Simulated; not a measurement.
# O8Cl4Cd4Bi4, a composed functional: a self-consistent calculation at fixed positions

Program: an electronic-structure code (development build), plane waves with its own PAW datasets. The cell is disordered. It was generated, and needn't be a real material.

## Input

Lengths are in Å, energies in eV and positions fractional. Keys for the starting density, mixing and convergence are left out.

```yaml
crystal:
  lattice:
    - [7.463868, 0.300571, -0.87462]
    - [1.167039, 6.242511, 0.021805]
    - [-1.143278, -0.055158, 8.850698]
  atoms:
    - { symbol: O, position: [0.781254, 0.477609, 0.975937] }
    - { symbol: O, position: [0.98235, 0.583222, 0.813454] }
    - { symbol: O, position: [0.536821, 0.31752, 0.662988] }
    - { symbol: O, position: [0.358358, 0.321418, 0.025608] }
    - { symbol: O, position: [0.273659, 0.966216, 0.37536] }
    - { symbol: O, position: [0.558646, 0.106264, 0.44366] }
    - { symbol: O, position: [0.863985, 0.218462, 0.83939] }
    - { symbol: O, position: [0.191044, 0.607168, 0.081767] }
    - { symbol: Cl, position: [0.072618, 0.309846, 0.31277] }
    - { symbol: Cl, position: [0.176561, 0.50713, 0.638186] }
    - { symbol: Cl, position: [0.628879, 0.7743, 0.5734] }
    - { symbol: Cl, position: [0.950767, 0.915632, 0.688625] }
    - { symbol: Cd, position: [0.167226, 0.0309, 0.066977] }
    - { symbol: Cd, position: [0.976212, 0.805774, 0.378964] }
    - { symbol: Cd, position: [0.719591, 0.889835, 0.892092] }
    - { symbol: Cd, position: [0.715886, 0.209521, 0.17027] }
    - { symbol: Bi, position: [0.299135, 0.035128, 0.677096] }
    - { symbol: Bi, position: [0.833767, 0.337767, 0.529973] }
    - { symbol: Bi, position: [0.384667, 0.518678, 0.386584] }
    - { symbol: Bi, position: [0.585171, 0.727908, 0.169132] }
kpoints:
  mp_grid: { grid: [3, 3, 2], shift: [0.0, 0.5, 0.5] }
magnetization:
  spin_polarized: false
scf:
  occupations: { method: fermi_dirac }
  lower_state_search: "off"
hamiltonian:
  pseudopotentials: { kind: paw }
  xc: { exchange: r2scan, correlation: pbesol }
basis:
  ecutwfc: 500
```

## Result

- Free energy: -91686.0713 eV per cell, -4584.3036 eV per atom (its zero depends on the PAW datasets)
- Energy extrapolated to zero smearing: -91685.8542 eV per cell
- Valence electrons: 216
- k-points at the start of the run: 9
- Spin: not polarised

Electrons near each atom are the smooth valence density's integral over a sphere (radii in Å: O 0.95, Cl 1.28, Cd 1.40, Bi 1.40). The spheres may overlap, only waves up to 11 Å⁻¹ are summed, and the values aren't ionic charges.

| Atom | Electrons |
|---|---|
| O 1 | 5.29 |
| O 2 | 5.27 |
| O 3 | 5.34 |
| O 4 | 5.28 |
| O 5 | 5.42 |
| O 6 | 5.35 |
| O 7 | 5.29 |
| O 8 | 5.28 |
| Cl 9 | 6.24 |
| Cl 10 | 6.17 |
| Cl 11 | 6.23 |
| Cl 12 | 6.19 |
| Cd 13 | 18.34 |
| Cd 14 | 18.51 |
| Cd 15 | 18.45 |
| Cd 16 | 18.49 |
| Bi 17 | 12.42 |
| Bi 18 | 12.47 |
| Bi 19 | 12.49 |
| Bi 20 | 12.63 |

Long-wave Fourier components of the smooth valence density, as its integral over the cell times exp(-iG·r), in electrons:

| h k l | d, Å | Re | Im |
|---|---|---|---|
| 0 0 1 | 8.654 | -1.05 | -17.4 |
| 1 0 0 | 7.115 | 8.57 | 16.2 |
| 1 0 -1 | 6.298 | 4.07 | 5.44 |
| 0 1 0 | 6.191 | 22.4 | -1.06 |
| 1 1 0 | 5.286 | 7.91 | 5.02 |
| 0 1 1 | 5.106 | 14.7 | 2.18 |
| 0 1 -1 | 4.967 | 13.6 | -6.83 |
| 1 0 1 | 4.939 | -7.79 | 13.8 |
| 1 1 -1 | 4.860 | -6.19 | 15.8 |
| 0 0 2 | 4.327 | 9.07 | -5.20 |
| 1 -1 0 | 4.229 | 3.37 | -8.08 |
| 1 1 1 | 4.228 | -6.63 | -34.5 |
| 1 0 -2 | 4.175 | 13.9 | -20.9 |
| 1 -1 -1 | 4.073 | 8.46 | 11.6 |

This state isn't known to be the ground state.
